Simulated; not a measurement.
# Pb2Ga4O8, PBE: a self-consistent calculation at fixed positions

Program: an electronic-structure code (development build), plane waves with its own PAW datasets. The cell is strained, with displaced atoms. It was generated, and needn't be a real material.

## Input

Lengths are in Å, energies in eV and positions fractional. Keys for the starting density, mixing and convergence are left out.

```yaml
crystal:
  lattice:
    - [3.011439, 0.054216, 4.710684]
    - [0.194956, 8.789776, -0.020172]
    - [-2.611309, -0.06826, 4.676097]
  atoms:
    - { symbol: Pb, position: [0.070659, 0.237063, 0.973809] }
    - { symbol: Pb, position: [0.956359, 0.763766, 0.029123] }
    - { symbol: Ga, position: [0.345807, 0.061926, 0.341688] }
    - { symbol: Ga, position: [0.663448, 0.955227, 0.701498] }
    - { symbol: Ga, position: [0.658985, 0.552049, 0.69299] }
    - { symbol: Ga, position: [0.355973, 0.45268, 0.356788] }
    - { symbol: O, position: [0.377757, 0.064719, 0.992572] }
    - { symbol: O, position: [0.337505, 0.454071, 0.009617] }
    - { symbol: O, position: [0.991136, 0.003397, 0.711774] }
    - { symbol: O, position: [0.998074, 0.512485, 0.679469] }
    - { symbol: O, position: [0.638224, 0.834868, 0.379833] }
    - { symbol: O, position: [0.624733, 0.553576, 0.369772] }
    - { symbol: O, position: [0.627783, 0.740036, 0.859914] }
    - { symbol: O, position: [0.36388, 0.246815, 0.491888] }
kpoints:
  mp_grid: { grid: [4, 2, 4], shift: [0.0, 0.5, 0.5] }
magnetization:
  spin_polarized: false
scf:
  occupations: { method: fermi_dirac }
  lower_state_search: "off"
hamiltonian:
  pseudopotentials: { kind: paw }
  xc: pbe
basis:
  ecutwfc: 420
```

## Result

- Free energy: -43483.1150 eV per cell, -3105.9368 eV per atom (its zero depends on the PAW datasets)
- Energy extrapolated to zero smearing: -43483.1141 eV per cell
- Valence electrons: 128
- k-points at the start of the run: 16
- Spin: not polarised

Electrons near each atom are the smooth valence density's integral over a sphere (radii in Å: Pb 1.40, Ga 1.40, O 0.95). The spheres may overlap, only waves up to 11 Å⁻¹ are summed, and the values aren't ionic charges.

| Atom | Electrons |
|---|---|
| Pb 1 | 11.85 |
| Pb 2 | 12.07 |
| Ga 3 | 12.63 |
| Ga 4 | 12.54 |
| Ga 5 | 13.04 |
| Ga 6 | 12.88 |
| O 7 | 5.75 |
| O 8 | 5.62 |
| O 9 | 5.59 |
| O 10 | 5.63 |
| O 11 | 5.61 |
| O 12 | 5.72 |
| O 13 | 5.67 |
| O 14 | 5.69 |

Long-wave Fourier components of the smooth valence density, as the integral over the cell of the density times exp(-iG·r), in electrons:

| h k l | d, Å | Re | Im |
|---|---|---|---|
| 0 1 0 | 8.783 | -1.33 | 2.61 |
| 1 0 0 | 4.924 | -15.3 | -1.03 |
| 0 0 1 | 4.716 | -1.40 | 9.19 |
| 1 0 1 | 4.692 | -1.88 | 6.93 |
| 0 2 0 | 4.392 | 23.3 | -3.64 |
| 1 1 0 | 4.362 | -29.6 | -0.99 |
| 1 -1 0 | 4.230 | 36.2 | -0.12 |
| 0 1 -1 | 4.225 | 13.5 | -0.07 |
| 1 -1 1 | 4.147 | -11.9 | 1.53 |
| 1 1 1 | 4.130 | 7.81 | -1.40 |
| 0 1 1 | 4.088 | -3.59 | 4.79 |
| 1 2 0 | 3.338 | -24.2 | -0.22 |
| 0 2 -1 | 3.279 | -26.3 | -7.92 |
| 1 -2 0 | 3.220 | -18.3 | -2.69 |

This state isn't known to be the ground state.
